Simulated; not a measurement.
# O6V2Ru2, PBE +U: a self-consistent calculation at fixed positions

Program: an electronic-structure code (development build), plane waves with its own PAW datasets. The cell is a known structure type with other elements put in, at an estimated volume. It was generated, and needn't be a real material.

## Input

Lengths are in Å, energies in eV and positions fractional. Keys for the starting density, mixing and convergence are left out.

```yaml
crystal:
  lattice:
    - [2.47433827, 4.2856776, 0.0]
    - [-2.47433827, 4.2856776, 0.0]
    - [-2.47433827, 1.42855621, 4.17259091]
  atoms:
    - { symbol: O, position: [0.665, 0.085, 0.75], spin: 0.0 }
    - { symbol: O, position: [0.25, 0.915, 0.75], spin: 0.0 }
    - { symbol: O, position: [0.835, 0.5, 0.75], spin: 0.0 }
    - { symbol: O, position: [0.75, 0.085, 0.25], spin: 0.0 }
    - { symbol: O, position: [0.335, 0.915, 0.25], spin: 0.0 }
    - { symbol: O, position: [0.165, 0.5, 0.25], spin: 0.0 }
    - { symbol: V, position: [0.0, 0.0, 0.0], spin: -2.0 }
    - { symbol: V, position: [0.5, 0.0, 0.5], spin: -2.0 }
    - { symbol: Ru, position: [0.25, 0.5, 0.75], spin: 2.0 }
    - { symbol: Ru, position: [0.75, 0.5, 0.25], spin: 2.0 }
kpoints:
  mp_grid: { grid: [5, 5, 4], shift: [0.0, 0.0, 0.5] }
magnetization:
  spin_polarized: true
scf:
  occupations: { method: methfessel_paxton, width: 0.0194 }
hamiltonian:
  pseudopotentials: { kind: paw }
  xc: pbe
  hubbard:
    projectors: all-electron-ortho-atomic
    sites: [{ species: V, l: d, u_eff: 6.47 }]
basis:
  ecutwfc: 420
```

## Result

- Free energy: -20968.3145 eV per cell, -2096.8315 eV per atom (its zero depends on the PAW datasets)
- Energy extrapolated to zero smearing: -20968.3145 eV per cell
- Valence electrons: 94
- k-points at the start of the run: 30
- Spin: collinear
- Total spin moment of the cell: about 3.8 μB

Electrons near each atom are the smooth valence density's integral over a sphere (radii in Å: O 0.95, V 1.40, Ru 1.40). The spheres may overlap, only waves up to 11 Å⁻¹ are summed, and the values aren't ionic charges. The spin moments are the program's own, from other spheres that don't overlap.

| Atom | Electrons | Spin moment, μB |
|---|---|---|
| O 1 | 5.89 | 0.23 |
| O 2 | 5.89 | 0.23 |
| O 3 | 5.89 | 0.22 |
| O 4 | 5.89 | 0.23 |
| O 5 | 5.89 | 0.23 |
| O 6 | 5.89 | 0.22 |
| V 7 | 14.87 | -1.23 |
| V 8 | 14.87 | -1.23 |
| Ru 9 | 15.00 | 2.07 |
| Ru 10 | 15.00 | 2.07 |

Long-wave Fourier components of the smooth valence density, as its integral over the cell times exp(-iG·r), in electrons:

| h k l | d, Å | Re | Im |
|---|---|---|---|
| 0 1 0 | 3.536 | 3.69 | 0.00 |
| 1 0 -1 | 3.536 | 3.68 | 0.00 |
| 1 1 1 | 3.536 | 3.68 | 0.00 |
| 0 1 2 | 2.527 | 25.0 | 0.00 |
| 1 0 1 | 2.527 | 25.0 | 0.00 |
| 1 1 -1 | 2.527 | 25.0 | 0.00 |
| 1 -1 -1 | 2.474 | 20.3 | 0.00 |
| 1 2 1 | 2.474 | 20.3 | 0.00 |
| 2 1 0 | 2.474 | 20.3 | 0.00 |
| 1 2 2 | 2.128 | -12.6 | 0.00 |
| 1 -1 0 | 2.128 | -12.6 | 0.00 |
| 1 -1 -2 | 2.128 | 12.6 | 0.00 |
| 1 2 0 | 2.128 | 12.6 | 0.00 |
| 2 1 1 | 2.128 | 12.6 | 0.00 |

This state isn't known to be the ground state.
